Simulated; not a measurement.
# B8Ru2, PBE: a self-consistent calculation at fixed positions

Program: an electronic-structure code (development build), plane waves with its own PAW datasets. The cell is a known structure type with other elements put in, then strained and with its atoms displaced. It was generated, and needn't be a real material.

## Input

Lengths are in Å, energies in eV and positions fractional. Keys for the starting density, mixing and convergence are left out.

```yaml
crystal:
  lattice:
    - [-3.025056, 3.028351, 2.77894]
    - [3.026228, -3.032037, 2.784225]
    - [3.025471, 3.032451, -2.782951]
  atoms:
    - { symbol: B, position: [0.23347, 0.929602, 0.298962] }
    - { symbol: B, position: [0.681769, 0.872161, 0.191878] }
    - { symbol: B, position: [0.628492, 0.929667, 0.68753] }
    - { symbol: B, position: [0.680157, 0.478939, 0.807863] }
    - { symbol: B, position: [0.506062, 0.314517, 0.198217] }
    - { symbol: B, position: [0.068377, 0.76862, 0.698449] }
    - { symbol: B, position: [0.121398, 0.330872, 0.806297] }
    - { symbol: B, position: [0.067955, 0.373507, 0.30661] }
    - { symbol: Ru, position: [0.003123, 0.000609, 0.005698] }
    - { symbol: Ru, position: [0.747249, 0.249835, 0.492595] }
kpoints:
  mp_grid: { grid: [5, 5, 4], shift: [0.0, 0.0, 0.5] }
magnetization:
  spin_polarized: false
scf:
  occupations: { method: fermi_dirac }
  lower_state_search: "off"
hamiltonian:
  pseudopotentials: { kind: paw }
  xc: pbe
basis:
  ecutwfc: 420
```

## Result

- Free energy: -12986.1869 eV per cell, -1298.6187 eV per atom (its zero depends on the PAW datasets)
- Energy extrapolated to zero smearing: -12986.1022 eV per cell
- Valence electrons: 56
- k-points at the start of the run: 50
- Spin: not polarised

Electrons near each atom are the smooth valence density's integral over a sphere (radii in Å: B 1.15, Ru 1.40). The spheres may overlap, only waves up to 11 Å⁻¹ are summed, and the values aren't ionic charges.

| Atom | Electrons |
|---|---|
| B 1 | 2.94 |
| B 2 | 2.84 |
| B 3 | 2.78 |
| B 4 | 2.79 |
| B 5 | 2.96 |
| B 6 | 2.85 |
| B 7 | 2.81 |
| B 8 | 2.87 |
| Ru 9 | 16.88 |
| Ru 10 | 16.88 |

Long-wave Fourier components of the smooth valence density, as its integral over the cell times exp(-iG·r), in electrons:

| h k l | d, Å | Re | Im |
|---|---|---|---|
| 0 0 1 | 4.283 | 0.06 | -1.09 |
| 1 -1 0 | 4.282 | -0.04 | -0.39 |
| 0 1 -1 | 4.101 | 12.7 | 12.8 |
| 0 1 0 | 4.096 | 12.2 | -12.3 |
| 1 0 0 | 4.096 | 12.1 | 11.9 |
| 1 0 -1 | 4.095 | 12.1 | -12.2 |
| 1 -1 1 | 3.030 | 20.7 | -0.13 |
| 1 -1 -1 | 3.026 | 20.8 | -0.05 |
| 1 1 -1 | 2.782 | 0.11 | 0.26 |
| 1 -2 1 | 2.437 | 6.03 | 5.98 |
| 0 1 -2 | 2.437 | 5.58 | -5.59 |
| 1 0 1 | 2.435 | 6.82 | -6.83 |
| 1 -2 0 | 2.435 | 6.64 | -6.71 |
| 2 -1 0 | 2.435 | 6.52 | -6.62 |

This state isn't known to be the ground state.
